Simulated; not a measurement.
# MnNbF6, r2SCAN: a self-consistent calculation at fixed positions

Program: an electronic-structure code (development build), plane waves with its own PAW datasets. The cell matches entry 1507759 of the Crystallography Open Database, at 1.033 times its volume per atom.

## Input

Lengths are in Å, energies in eV and positions fractional. Keys for the starting density, mixing and convergence are left out.

```yaml
crystal:
  lattice:
    - [2.72141364, 1.57121334, 4.85121166]
    - [-2.72141364, 1.57121334, 4.85121166]
    - [0.0, -3.14241658, 4.85121166]
  atoms:
    - { symbol: Mn, position: [0.5, 0.5, 0.5] }
    - { symbol: Nb, position: [0.0, 0.0, 0.0] }
    - { symbol: F, position: [0.3427, 0.1392, 0.7608] }
    - { symbol: F, position: [0.7608, 0.3427, 0.1392] }
    - { symbol: F, position: [0.1392, 0.7608, 0.3427] }
    - { symbol: F, position: [0.6573, 0.8608, 0.2392] }
    - { symbol: F, position: [0.2392, 0.6573, 0.8608] }
    - { symbol: F, position: [0.8608, 0.2392, 0.6573] }
kpoints:
  mp_grid: { grid: [4, 4, 4], shift: [0.5, 0.5, 0.5] }
magnetization:
  spin_polarized: true
scf:
  occupations: { method: methfessel_paxton, width: 0.0139 }
hamiltonian:
  pseudopotentials: { kind: paw }
  xc: r2scan
basis:
  ecutwfc: 500
```

## Result

- Free energy: -13333.6919 eV per cell, -1666.7115 eV per atom (its zero depends on the PAW datasets)
- Energy extrapolated to zero smearing: -13333.6919 eV per cell
- Valence electrons: 70
- k-points at the start of the run: 32 (the crystal's symmetry wasn't imposed)
- Spin: collinear
- Total spin moment of the cell: about 4.0 μB

Electrons near each atom are the smooth valence density's integral over a sphere (radii in Å: Mn 1.40, Nb 1.40, F 0.96). The spheres may overlap, only waves up to 11 Å⁻¹ are summed, and the values aren't ionic charges. The spin moments are the program's own, from other spheres that don't overlap.

| Atom | Electrons | Spin moment, μB |
|---|---|---|
| Mn 1 | 13.96 | 4.26 |
| Nb 2 | 11.67 | -0.48 |
| F 3 | 6.77 | 0.00 |
| F 4 | 6.76 | 0.02 |
| F 5 | 6.76 | 0.02 |
| F 6 | 6.77 | 0.00 |
| F 7 | 6.76 | 0.02 |
| F 8 | 6.76 | 0.02 |

Long-wave Fourier components of the smooth valence density, as the integral over the cell of the density times exp(-iG·r), in electrons:

| h k l | d, Å | Re | Im |
|---|---|---|---|
| 1 1 1 | 4.851 | -1.26 | 0.00 |
| 0 0 1 | 4.484 | -1.11 | 0.00 |
| 0 1 0 | 4.484 | -1.16 | 0.00 |
| 1 0 0 | 4.484 | -1.18 | 0.00 |
| 1 1 0 | 3.956 | 27.4 | 0.00 |
| 0 1 1 | 3.956 | 27.5 | 0.00 |
| 1 0 1 | 3.956 | 27.4 | 0.00 |
| 1 2 1 | 2.880 | 9.95 | 0.00 |
| 2 1 1 | 2.880 | 9.91 | 0.00 |
| 1 1 2 | 2.880 | 10.1 | 0.00 |
| 0 1 -1 | 2.721 | 2.12 | 0.00 |
| 1 0 -1 | 2.721 | 2.13 | 0.00 |
| 1 -1 0 | 2.721 | 2.06 | 0.00 |
| 2 2 1 | 2.477 | -4.93 | 0.00 |

This state isn't known to be the ground state.
